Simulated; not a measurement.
# S4Fe2K2, r2SCAN +U: a self-consistent calculation at fixed positions

Program: an electronic-structure code (development build), plane waves with its own PAW datasets. The cell matches entry 1527168 of the Crystallography Open Database, at 1.036 times its volume per atom.

## Input

Lengths are in Å, energies in eV and positions fractional. Keys for the starting density, mixing and convergence are left out.

```yaml
crystal:
  lattice:
    - [3.56703281, 5.70725249, 0.0]
    - [3.56703281, -5.70725249, 0.0]
    - [2.09113124, 0.0, -5.04843924]
  atoms:
    - { symbol: S, position: [0.306, 0.084, 0.9] }
    - { symbol: S, position: [0.916, 0.694, 0.6] }
    - { symbol: S, position: [0.694, 0.916, 0.1] }
    - { symbol: S, position: [0.084, 0.306, 0.4] }
    - { symbol: Fe, position: [0.992, 0.008, 0.75] }
    - { symbol: Fe, position: [0.008, 0.992, 0.25] }
    - { symbol: K, position: [0.355, 0.645, 0.75] }
    - { symbol: K, position: [0.645, 0.355, 0.25] }
kpoints:
  mp_grid: { grid: [3, 3, 4], shift: [0.5, 0.5, 0.5] }
magnetization:
  spin_polarized: true
scf:
  occupations: { method: fermi_dirac }
hamiltonian:
  pseudopotentials: { kind: paw }
  xc: r2scan
  hubbard:
    projectors: atomic
    sites: [{ species: Fe, l: d, u: 5.41, j: 0.53 }]
basis:
  ecutwfc: 500
```

## Result

- Free energy: -15683.0073 eV per cell, -1960.3759 eV per atom (its zero depends on the PAW datasets)
- Energy extrapolated to zero smearing: -15683.0071 eV per cell
- Valence electrons: 74
- k-points at the start of the run: 18 (the crystal's symmetry wasn't imposed)
- Spin: collinear
- Total spin moment of the cell: about 0.0 μB

Electrons near each atom are the smooth valence density's integral over a sphere (radii in Å: S 1.32, Fe 1.40, K 1.40). The spheres may overlap, only waves up to 11 Å⁻¹ are summed, and the values aren't ionic charges. The spin moments are the program's own, from other spheres that don't overlap.

| Atom | Electrons | Spin moment, μB |
|---|---|---|
| S 1 | 5.40 | 0.00 |
| S 2 | 5.40 | 0.00 |
| S 3 | 5.40 | 0.00 |
| S 4 | 5.40 | 0.00 |
| Fe 5 | 15.67 | 3.54 |
| Fe 6 | 15.67 | -3.54 |
| K 7 | 7.81 | 0.00 |
| K 8 | 7.81 | 0.00 |

Long-wave Fourier components of the smooth valence density, as its integral over the cell times exp(-iG·r), in electrons:

| h k l | d, Å | Re | Im |
|---|---|---|---|
| 0 1 0 | 5.708 | 24.5 | 0.00 |
| 1 0 0 | 5.708 | 24.5 | 0.00 |
| 1 -1 0 | 5.707 | 28.1 | 0.00 |
| 0 1 1 | 4.616 | -2.89 | 0.00 |
| 1 0 1 | 4.616 | 2.89 | 0.00 |
| 1 -1 1 | 3.781 | -5.65 | 0.00 |
| 1 -1 -1 | 3.781 | 5.65 | 0.00 |
| 1 1 0 | 3.296 | 25.2 | 0.00 |
| 1 -2 0 | 3.295 | 31.1 | 0.00 |
| 2 -1 0 | 3.295 | 31.1 | 0.00 |
| 0 1 -1 | 3.280 | 15.0 | 0.00 |
| 1 0 -1 | 3.280 | -15.0 | 0.00 |
| 1 -2 -1 | 3.038 | 4.67 | 0.00 |
| 2 -1 1 | 3.038 | -4.67 | 0.00 |

This state isn't known to be the ground state.
